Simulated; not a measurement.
# S4Li2Nb2, PBE: a self-consistent calculation at fixed positions

Program: an electronic-structure code (development build), plane waves with its own PAW datasets. The cell is strained, with displaced atoms. It was generated, and needn't be a real material.

## Input

Lengths are in Å, energies in eV and positions fractional. Keys for the starting density, mixing and convergence are left out.

```yaml
crystal:
  lattice:
    - [1.619514, 2.837161, -0.007016]
    - [-1.656544, 2.85854, -0.021503]
    - [0.056102, -0.063766, 12.697341]
  atoms:
    - { symbol: S, position: [0.320293, 0.335055, 0.129137] }
    - { symbol: S, position: [0.681112, 0.668075, 0.630147] }
    - { symbol: S, position: [0.365186, 0.316922, 0.368255] }
    - { symbol: S, position: [0.645624, 0.677928, 0.872849] }
    - { symbol: Li, position: [0.992434, 0.004774, 0.0004] }
    - { symbol: Li, position: [0.995695, 0.991506, 0.494785] }
    - { symbol: Nb, position: [0.989179, 0.008766, 0.248816], spin: 1, spin_axis: [-0.60799, 0.39347, -0.68959] }
    - { symbol: Nb, position: [0.005948, 0.992043, 0.743975], spin: 1, spin_axis: [0.03114, 0.98742, 0.15502] }
kpoints:
  mp_grid: { grid: [6, 6, 2], shift: [0.0, 0.0, 0.0] }
magnetization:
  noncollinear: true
  spin_orbit: false
scf:
  occupations: { method: fermi_dirac, width: 0.1083 }
hamiltonian:
  pseudopotentials: { kind: paw }
  xc: pbe
basis:
  ecutwfc: 420
```

## Result

- Free energy: -13132.2941 eV per cell, -1641.5368 eV per atom (its zero depends on the PAW datasets)
- Energy extrapolated to zero smearing: -13132.2919 eV per cell
- Valence electrons: 56
- k-points at the start of the run: 40
- Spin: spinor wavefunctions, with every site's spin moment under 0.01 μB

Electrons near each atom are the smooth valence density's integral over a sphere (radii in Å: S 1.32, Li 1.40, Nb 1.40). The spheres may overlap, only waves up to 11 Å⁻¹ are summed, and the values aren't ionic charges.

| Atom | Electrons |
|---|---|
| S 1 | 5.66 |
| S 2 | 5.72 |
| S 3 | 5.68 |
| S 4 | 5.56 |
| Li 5 | 2.99 |
| Li 6 | 2.96 |
| Nb 7 | 11.73 |
| Nb 8 | 11.69 |

Long-wave Fourier components of the smooth valence density, as the integral over the cell of the density times exp(-iG·r), in electrons:

| h k l | d, Å | Re | Im |
|---|---|---|---|
| 0 0 1 | 12.697 | -0.23 | -0.19 |
| 0 0 2 | 6.348 | -18.0 | -0.84 |
| 0 0 3 | 4.232 | 1.12 | 0.04 |
| 0 0 4 | 3.174 | 6.61 | 1.58 |
| 0 1 0 | 2.856 | 12.0 | -0.01 |
| 1 1 0 | 2.848 | 11.6 | 0.43 |
| 1 0 0 | 2.824 | 11.2 | 0.44 |
| 0 1 -1 | 2.793 | 6.34 | 0.04 |
| 1 1 -1 | 2.784 | -5.99 | -0.22 |
| 0 1 1 | 2.779 | -6.83 | -0.12 |
| 1 1 1 | 2.773 | 5.49 | -0.53 |
| 1 0 1 | 2.758 | -4.98 | -0.32 |
| 1 0 -1 | 2.755 | 4.67 | -0.45 |
| 0 1 -2 | 2.617 | -7.86 | 0.26 |

This state isn't known to be the ground state.
